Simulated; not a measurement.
# O10Li10Bi2, a composed functional: a self-consistent calculation at fixed positions

Program: an electronic-structure code (development build), plane waves with its own PAW datasets. The cell is disordered. It was generated, and needn't be a real material.

## Input

Lengths are in Å, energies in eV and positions fractional. Keys for the starting density, mixing and convergence are left out.

```yaml
crystal:
  lattice:
    - [6.134114, -0.090018, -1.429392]
    - [0.606488, 6.214756, 0.665533]
    - [-0.895558, 1.016037, 6.570331]
  atoms:
    - { symbol: O, position: [0.942523, 0.599941, 0.919409] }
    - { symbol: O, position: [0.799904, 0.005519, 0.039722] }
    - { symbol: O, position: [0.165906, 0.404005, 0.105245] }
    - { symbol: O, position: [0.317649, 0.764869, 0.559602] }
    - { symbol: Li, position: [0.087401, 0.029679, 0.302157] }
    - { symbol: Li, position: [0.334214, 0.749819, 0.162357] }
    - { symbol: Bi, position: [0.053456, 0.145345, 0.90533] }
    - { symbol: Bi, position: [0.710689, 0.362688, 0.97323] }
    - { symbol: Li, position: [0.63871, 0.627543, 0.581967] }
    - { symbol: Li, position: [0.266051, 0.05919, 0.668713] }
    - { symbol: O, position: [0.403062, 0.202072, 0.103513] }
    - { symbol: O, position: [0.680593, 0.233098, 0.676272] }
    - { symbol: Li, position: [0.620101, 0.789757, 0.881543] }
    - { symbol: Li, position: [0.344492, 0.394224, 0.43842] }
    - { symbol: Li, position: [0.269459, 0.452582, 0.766362] }
    - { symbol: Li, position: [0.674385, 0.937925, 0.29509] }
    - { symbol: O, position: [0.978328, 0.786548, 0.065459] }
    - { symbol: O, position: [0.917701, 0.416985, 0.603969] }
    - { symbol: O, position: [0.894844, 0.873014, 0.785298] }
    - { symbol: O, position: [0.514738, 0.080077, 0.95512] }
    - { symbol: Li, position: [0.002155, 0.648021, 0.385003] }
    - { symbol: Li, position: [0.686736, 0.309857, 0.35691] }
kpoints:
  mp_grid: { grid: [3, 3, 3], shift: [0.0, 0.5, 0.0] }
magnetization:
  spin_polarized: false
scf:
  occupations: { method: gaussian, width: 0.0735 }
  lower_state_search: "off"
hamiltonian:
  pseudopotentials: { kind: paw }
  xc:
    exchange: { pbe: { weight: 1.0, kappa: 1.261, mu: 0.2786 } }
    correlation: lyp
basis:
  ecutwfc: 420
```

## Result

- Free energy: -32781.7634 eV per cell, -1490.0802 eV per atom (its zero depends on the PAW datasets)
- Energy extrapolated to zero smearing: -32781.7580 eV per cell
- Valence electrons: 120
- k-points at the start of the run: 14
- Spin: not polarised

Electrons near each atom are the smooth valence density's integral over a sphere (radii in Å: O 0.95, Li 1.40, Bi 1.40). The spheres may overlap, only waves up to 11 Å⁻¹ are summed, and the values aren't ionic charges.

| Atom | Electrons |
|---|---|
| O 1 | 5.64 |
| O 2 | 5.78 |
| O 3 | 5.59 |
| O 4 | 5.57 |
| Li 5 | 3.08 |
| Li 6 | 2.74 |
| Bi 7 | 13.18 |
| Bi 8 | 13.19 |
| Li 9 | 3.07 |
| Li 10 | 2.93 |
| O 11 | 5.62 |
| O 12 | 5.65 |
| Li 13 | 3.23 |
| Li 14 | 2.81 |
| Li 15 | 3.02 |
| Li 16 | 3.00 |
| O 17 | 5.68 |
| O 18 | 5.65 |
| O 19 | 5.61 |
| O 20 | 5.69 |
| Li 21 | 3.05 |
| Li 22 | 3.06 |

Long-wave Fourier components of the smooth valence density, as the integral over the cell of the density times exp(-iG·r), in electrons:

| h k l | d, Å | Re | Im |
|---|---|---|---|
| 0 0 1 | 6.024 | 33.6 | 15.1 |
| 0 1 0 | 6.021 | 2.97 | -17.0 |
| 1 0 0 | 5.819 | 14.1 | 12.2 |
| 1 0 -1 | 5.312 | 19.3 | 3.74 |
| 0 1 1 | 5.015 | 13.6 | -13.9 |
| 1 1 0 | 4.553 | 3.49 | 5.16 |
| 1 -1 -1 | 4.207 | 7.74 | -3.95 |
| 1 -1 0 | 3.892 | -6.02 | -7.66 |
| 1 1 -1 | 3.792 | -15.0 | 5.16 |
| 0 1 -1 | 3.765 | 5.92 | -12.9 |
| 1 0 1 | 3.563 | 0.07 | 13.7 |
| 1 1 1 | 3.491 | 3.17 | 13.0 |
| 1 0 -2 | 3.220 | 7.43 | -2.09 |
| 1 -1 -2 | 3.129 | -9.66 | -16.6 |

This state isn't known to be the ground state.
